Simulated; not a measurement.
# Li6NCd3, a composed functional: a self-consistent calculation at fixed positions

Program: an electronic-structure code (development build), plane waves with its own PAW datasets. The cell is disordered. It was generated, and needn't be a real material.

## Input

Lengths are in Å, energies in eV and positions fractional. Keys for the starting density, mixing and convergence are left out.

```yaml
crystal:
  lattice:
    - [5.079912, -0.040052, -0.130778]
    - [-1.137993, 5.223151, -0.445721]
    - [-0.088989, 0.356765, 6.144102]
  atoms:
    - { symbol: Li, position: [0.869273, 0.230667, 0.841831] }
    - { symbol: Li, position: [0.440868, 0.87407, 0.42881] }
    - { symbol: Li, position: [0.680533, 0.856742, 0.077854] }
    - { symbol: Li, position: [0.800129, 0.767257, 0.683592] }
    - { symbol: Li, position: [0.553093, 0.356271, 0.469445] }
    - { symbol: Li, position: [0.291761, 0.907638, 0.817556] }
    - { symbol: "N", position: [0.796697, 0.510995, 0.197126] }
    - { symbol: Cd, position: [0.076211, 0.462278, 0.494524] }
    - { symbol: Cd, position: [0.170596, 0.130445, 0.177749] }
    - { symbol: Cd, position: [0.399091, 0.446673, 0.862806] }
kpoints:
  mp_grid: { grid: [4, 4, 3], shift: [0.5, 0.5, 0.5] }
magnetization:
  spin_polarized: false
scf:
  occupations: { method: fermi_dirac }
  lower_state_search: "off"
hamiltonian:
  pseudopotentials: { kind: paw }
  xc:
    exchange: { pbe: { weight: 1.0, kappa: 1.275, mu: 0.1223 } }
    correlation: { pbe: { weight: 1.0, beta: 0.088 } }
basis:
  ecutwfc: 420
```

## Result

- Free energy: -26095.6660 eV per cell, -2609.5666 eV per atom (its zero depends on the PAW datasets)
- Energy extrapolated to zero smearing: -26095.6065 eV per cell
- Valence electrons: 83
- k-points at the start of the run: 24
- Spin: not polarised

Electrons near each atom are the smooth valence density's integral over a sphere (radii in Å: Li 1.40, N 1.02, Cd 1.40). The spheres may overlap, only waves up to 11 Å⁻¹ are summed, and the values aren't ionic charges.

| Atom | Electrons |
|---|---|
| Li 1 | 2.81 |
| Li 2 | 2.68 |
| Li 3 | 2.82 |
| Li 4 | 2.74 |
| Li 5 | 3.02 |
| Li 6 | 2.79 |
| N 7 | 4.38 |
| Cd 8 | 18.88 |
| Cd 9 | 18.81 |
| Cd 10 | 18.82 |

Long-wave Fourier components of the smooth valence density, as its integral over the cell times exp(-iG·r), in electrons:

| h k l | d, Å | Re | Im |
|---|---|---|---|
| 0 0 1 | 6.147 | 2.03 | -3.46 |
| 0 1 0 | 5.233 | -21.6 | -19.1 |
| 1 0 0 | 4.955 | 7.12 | -24.9 |
| 1 -1 0 | 4.070 | 16.4 | 7.49 |
| 0 1 -1 | 4.051 | 17.4 | 11.2 |
| 1 0 -1 | 3.949 | -12.6 | 12.3 |
| 0 1 1 | 3.921 | 4.53 | -19.6 |
| 1 0 1 | 3.772 | -17.2 | -17.2 |
| 1 -1 -1 | 3.413 | 34.2 | -4.95 |
| 1 -1 1 | 3.374 | 16.8 | -7.77 |
| 1 1 0 | 3.259 | -12.0 | -4.19 |
| 0 0 2 | 3.073 | 1.10 | 3.80 |
| 1 1 -1 | 2.943 | 35.6 | -15.3 |
| 1 1 1 | 2.820 | -5.93 | 8.40 |

This state isn't known to be the ground state.
